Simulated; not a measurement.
# Mn2C2O6, PBE: a self-consistent calculation at fixed positions

Program: an electronic-structure code (development build), plane waves with its own PAW datasets. The cell matches entry 1548822 of the Crystallography Open Database, at 1.039 times its volume per atom.

## Input

Lengths are in Å, energies in eV and positions fractional. Keys for the starting density, mixing and convergence are left out.

```yaml
crystal:
  lattice:
    - [4.834014, 0.0, 0.0]
    - [-2.417007, 4.18638, 0.0]
    - [0.0, -2.790916, 5.280651]
  atoms:
    - { symbol: Mn, position: [0.0, 0.0, 0.0] }
    - { symbol: Mn, position: [0.5, 0.0, 0.5] }
    - { symbol: C, position: [0.25, 0.5, 0.75] }
    - { symbol: C, position: [0.75, 0.5, 0.25] }
    - { symbol: O, position: [0.5195, 0.5, 0.75] }
    - { symbol: O, position: [0.25, 0.7695, 0.75] }
    - { symbol: O, position: [0.9805, 0.2305, 0.75] }
    - { symbol: O, position: [0.4805, 0.5, 0.25] }
    - { symbol: O, position: [0.75, 0.2305, 0.25] }
    - { symbol: O, position: [0.0195, 0.7695, 0.25] }
kpoints:
  mp_grid: { grid: [5, 5, 4], shift: [0.0, 0.5, 0.5] }
magnetization:
  spin_polarized: false
scf:
  occupations: { method: fermi_dirac }
  lower_state_search: "off"
hamiltonian:
  pseudopotentials: { kind: paw }
  xc: pbe
basis:
  ecutwfc: 420
```

## Result

- Free energy: -11698.2160 eV per cell, -1169.8216 eV per atom (its zero depends on the PAW datasets)
- Energy extrapolated to zero smearing: -11697.9806 eV per cell
- Valence electrons: 74
- k-points at the start of the run: 30
- Spin: not polarised

Electrons near each atom are the smooth valence density's integral over a sphere (radii in Å: Mn 1.40, C 1.06, O 0.95). The spheres may overlap, only waves up to 11 Å⁻¹ are summed, and the values aren't ionic charges.

| Atom | Electrons |
|---|---|
| Mn 1 | 14.08 |
| Mn 2 | 14.08 |
| C 3 | 5.75 |
| C 4 | 5.75 |
| O 5 | 5.90 |
| O 6 | 5.90 |
| O 7 | 5.90 |
| O 8 | 5.90 |
| O 9 | 5.90 |
| O 10 | 5.90 |

Long-wave Fourier components of the smooth valence density, as its integral over the cell times exp(-iG·r), in electrons:

| h k l | d, Å | Re | Im |
|---|---|---|---|
| 0 1 0 | 3.701 | 10.7 | 0.00 |
| 1 0 -1 | 3.701 | 10.7 | 0.00 |
| 1 -1 1 | 3.701 | 10.7 | 0.00 |
| 0 1 -2 | 2.877 | 30.4 | 0.00 |
| 1 0 1 | 2.877 | 30.4 | 0.00 |
| 1 -1 -1 | 2.877 | 30.4 | 0.00 |
| 0 0 2 | 2.640 | -8.62 | 0.00 |
| 1 1 -1 | 2.417 | 11.7 | 0.00 |
| 1 -2 1 | 2.417 | 11.7 | 0.00 |
| 2 -1 0 | 2.417 | 11.7 | 0.00 |
| 1 1 0 | 2.198 | 15.0 | 0.00 |
| 1 -2 0 | 2.198 | -15.0 | 0.00 |
| 1 1 -2 | 2.198 | -15.0 | 0.00 |
| 1 -2 2 | 2.198 | 15.0 | 0.00 |

This state isn't known to be the ground state.
